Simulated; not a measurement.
# Co5S16Mo7, r2SCAN +U: a self-consistent calculation at fixed positions

Program: an electronic-structure code (development build), plane waves with its own PAW datasets. The cell is a crystal's, with a point defect. It was generated, and needn't be a real material.

## Input

Lengths are in Å, energies in eV and positions fractional. Keys for the starting density, mixing and convergence are left out.

```yaml
crystal:
  lattice:
    - [-2.916213, 10.062374, 5.374178]
    - [3.78701, -1.639126, 5.306116]
    - [2.90195, 3.302628, -5.283984]
  atoms:
    - { symbol: Co, position: [0.006425, 0.021788, 0.005731], spin: 3.0 }
    - { symbol: Co, position: [0.255784, 0.981397, 0.234622], spin: -3.0 }
    - { symbol: Co, position: [0.502985, 0.012692, 0.5094], spin: 3.0 }
    - { symbol: Co, position: [0.752474, 0.991437, 0.753535], spin: -3.0 }
    - { symbol: S, position: [0.085149, 0.730722, 0.098716] }
    - { symbol: S, position: [0.330608, 0.714574, 0.357148] }
    - { symbol: S, position: [0.58147, 0.726017, 0.60152] }
    - { symbol: S, position: [0.829059, 0.721026, 0.848728] }
    - { symbol: S, position: [0.16493, 0.277184, 0.143424] }
    - { symbol: S, position: [0.4129, 0.27449, 0.387293] }
    - { symbol: S, position: [0.661969, 0.273505, 0.64146] }
    - { symbol: S, position: [0.916191, 0.277763, 0.88738] }
    - { symbol: S, position: [0.168672, 0.205605, 0.615124] }
    - { symbol: S, position: [0.423084, 0.198856, 0.846445] }
    - { symbol: S, position: [0.666718, 0.191166, 0.100044] }
    - { symbol: S, position: [0.906594, 0.202338, 0.345578] }
    - { symbol: S, position: [0.09052, 0.797422, 0.637365] }
    - { symbol: S, position: [0.33268, 0.779452, 0.89042] }
    - { symbol: S, position: [0.579556, 0.773427, 0.149849] }
    - { symbol: S, position: [0.831259, 0.78098, 0.388416] }
    - { symbol: Mo, position: [0.235824, 0.520222, 0.552386], spin: -2.0 }
    - { symbol: Mo, position: [0.486756, 0.500682, 0.796286], spin: -2.0 }
    - { symbol: Mo, position: [0.734734, 0.508416, 0.03868], spin: 2.0 }
    - { symbol: Mo, position: [0.984618, 0.5071, 0.291306], spin: -2.0 }
    - { symbol: Mo, position: [0.013168, 0.481917, 0.707183], spin: -2.0 }
    - { symbol: Mo, position: [0.259523, 0.491993, 0.956365], spin: 2.0 }
    - { symbol: Mo, position: [0.512226, 0.478726, 0.200521], spin: -2.0 }
    - { symbol: Co, position: [0.760704, 0.478433, 0.436872], spin: -3.0 }
kpoints:
  mp_grid: { grid: [2, 3, 3], shift: [0.5, 0.0, 0.5] }
magnetization:
  spin_polarized: true
scf:
  occupations: { method: fermi_dirac }
hamiltonian:
  pseudopotentials: { kind: paw }
  xc: r2scan
  hubbard:
    projectors: all-electron-ortho-atomic
    sites:
      - { species: Co, l: d, u_eff: 4.57 }
      - { species: Mo, l: d, u_eff: 3.2 }
total_charge: 1
basis:
  ecutwfc: 500
```

## Result

- Free energy: -74924.0882 eV per cell, -2675.8603 eV per atom (its zero depends on the PAW datasets)
- Energy extrapolated to zero smearing: -74924.0048 eV per cell
- Valence electrons: 278
- k-points at the start of the run: 9
- Spin: collinear

Electrons near each atom are the smooth valence density's integral over a sphere (radii in Å: Co 1.39, S 1.32, Mo 1.40). The spheres may overlap, only waves up to 11 Å⁻¹ are summed, and the values aren't ionic charges. The spin moments are the program's own, from other spheres that don't overlap.

| Atom | Electrons | Spin moment, μB |
|---|---|---|
| Co 1 | 16.24 | 2.58 |
| Co 2 | 16.24 | -2.57 |
| Co 3 | 16.36 | 2.52 |
| Co 4 | 16.25 | -2.58 |
| S 5 | 5.51 | 0.01 |
| S 6 | 5.49 | 0.02 |
| S 7 | 5.43 | 0.06 |
| S 8 | 5.42 | -0.04 |
| S 9 | 5.51 | 0.01 |
| S 10 | 5.48 | 0.04 |
| S 11 | 5.48 | 0.00 |
| S 12 | 5.51 | -0.01 |
| S 13 | 5.51 | 0.00 |
| S 14 | 5.57 | 0.04 |
| S 15 | 5.46 | 0.02 |
| S 16 | 5.45 | 0.04 |
| S 17 | 5.49 | 0.01 |
| S 18 | 5.66 | 0.01 |
| S 19 | 5.62 | 0.07 |
| S 20 | 5.51 | 0.03 |
| Mo 21 | 12.69 | -1.65 |
| Mo 22 | 12.65 | -1.58 |
| Mo 23 | 12.59 | 1.76 |
| Mo 24 | 12.55 | -1.79 |
| Mo 25 | 12.52 | 1.85 |
| Mo 26 | 12.68 | 1.62 |
| Mo 27 | 12.65 | -1.54 |
| Co 28 | 16.31 | -2.54 |

Long-wave Fourier components of the smooth valence density, as its integral over the cell times exp(-iG·r), in electrons:

| h k l | d, Å | Re | Im |
|---|---|---|---|
| 1 0 0 | 11.762 | -0.84 | 2.89 |
| 0 0 1 | 6.001 | -0.21 | -1.05 |
| 2 0 0 | 5.881 | -4.80 | -0.95 |
| 0 1 0 | 5.874 | -31.7 | -3.07 |
| 0 1 -1 | 5.855 | 2.85 | -3.38 |
| 1 0 -1 | 5.444 | 27.7 | -4.31 |
| 1 1 -1 | 5.311 | 81.1 | 2.52 |
| 1 -1 0 | 5.278 | -3.94 | -3.45 |
| 1 0 1 | 5.252 | 3.73 | -6.03 |
| 1 1 0 | 5.232 | 3.15 | -4.29 |
| 1 -1 1 | 5.175 | -0.97 | 6.46 |
| 2 0 -1 | 4.297 | 0.48 | -3.99 |
| 2 1 -1 | 4.218 | -7.72 | 0.67 |
| 2 -1 0 | 4.178 | 4.34 | 6.43 |

This state isn't known to be the ground state.
